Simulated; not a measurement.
# Ti2As2SnLiPd2, revPBE: a self-consistent calculation at fixed positions

Program: an electronic-structure code (development build), plane waves with its own PAW datasets. The cell is a stack of two films. It was generated, and needn't be a real material.

## Input

Lengths are in Å, energies in eV and positions fractional. Keys for the starting density, mixing and convergence are left out.

```yaml
crystal:
  lattice:
    - [4.211154, -0.069649, -0.025644]
    - [2.04526, 3.569053, 0.022284]
    - [-0.061408, 0.097073, 9.812973]
  atoms:
    - { symbol: Ti, position: [0.347079, 0.352257, 0.063044] }
    - { symbol: Ti, position: [0.686832, 0.708209, 0.316444] }
    - { symbol: As, position: [0.032108, 0.041922, 0.187147] }
    - { symbol: As, position: [0.333676, 0.385047, 0.428028] }
    - { symbol: Sn, position: [0.703171, 0.158738, 0.674525] }
    - { symbol: Li, position: [0.3658, 0.821269, 0.893302] }
    - { symbol: Pd, position: [0.029995, 0.506293, 0.783289] }
    - { symbol: Pd, position: [0.355796, 0.831447, 0.554642] }
kpoints:
  mp_grid: { grid: [5, 5, 2], shift: [0.5, 0.5, 0.5] }
magnetization:
  spin_polarized: false
scf:
  occupations: { method: fermi_dirac }
  lower_state_search: "off"
hamiltonian:
  pseudopotentials: { kind: paw }
  xc: revpbe
basis:
  ecutwfc: 420
```

## Result

- Free energy: -34920.2313 eV per cell, -4365.0289 eV per atom (its zero depends on the PAW datasets)
- Energy extrapolated to zero smearing: -34920.1226 eV per cell
- Valence electrons: 107
- k-points at the start of the run: 25
- Spin: not polarised

Electrons near each atom are the smooth valence density's integral over a sphere (radii in Å: Ti 1.40, As 1.40, Sn 1.40, Li 1.40, Pd 1.40). The spheres may overlap, only waves up to 11 Å⁻¹ are summed, and the values aren't ionic charges.

| Atom | Electrons |
|---|---|
| Ti 1 | 10.62 |
| Ti 2 | 10.84 |
| As 3 | 14.20 |
| As 4 | 14.44 |
| Sn 5 | 12.44 |
| Li 6 | 2.85 |
| Pd 7 | 17.37 |
| Pd 8 | 17.62 |

Long-wave Fourier components of the smooth valence density, as its integral over the cell times exp(-iG·r), in electrons:

| h k l | d, Å | Re | Im |
|---|---|---|---|
| 0 0 1 | 9.811 | -18.0 | 1.87 |
| 0 0 2 | 4.905 | -8.88 | -8.82 |
| 1 0 0 | 3.688 | -1.71 | -16.7 |
| 0 1 0 | 3.602 | -5.47 | -2.88 |
| 1 1 0 | 3.583 | -2.29 | 4.71 |
| 1 0 -1 | 3.475 | 19.4 | -1.21 |
| 1 0 1 | 3.429 | 13.4 | 6.11 |
| 0 1 1 | 3.403 | -2.07 | -17.1 |
| 1 1 -1 | 3.366 | 1.85 | 10.7 |
| 1 1 1 | 3.365 | -8.51 | -1.62 |
| 0 1 -1 | 3.360 | -2.34 | -1.18 |
| 0 0 3 | 3.270 | -7.86 | -10.1 |
| 1 0 -2 | 2.977 | -24.7 | -22.2 |
| 0 1 2 | 2.930 | -7.37 | -21.1 |

This state isn't known to be the ground state.
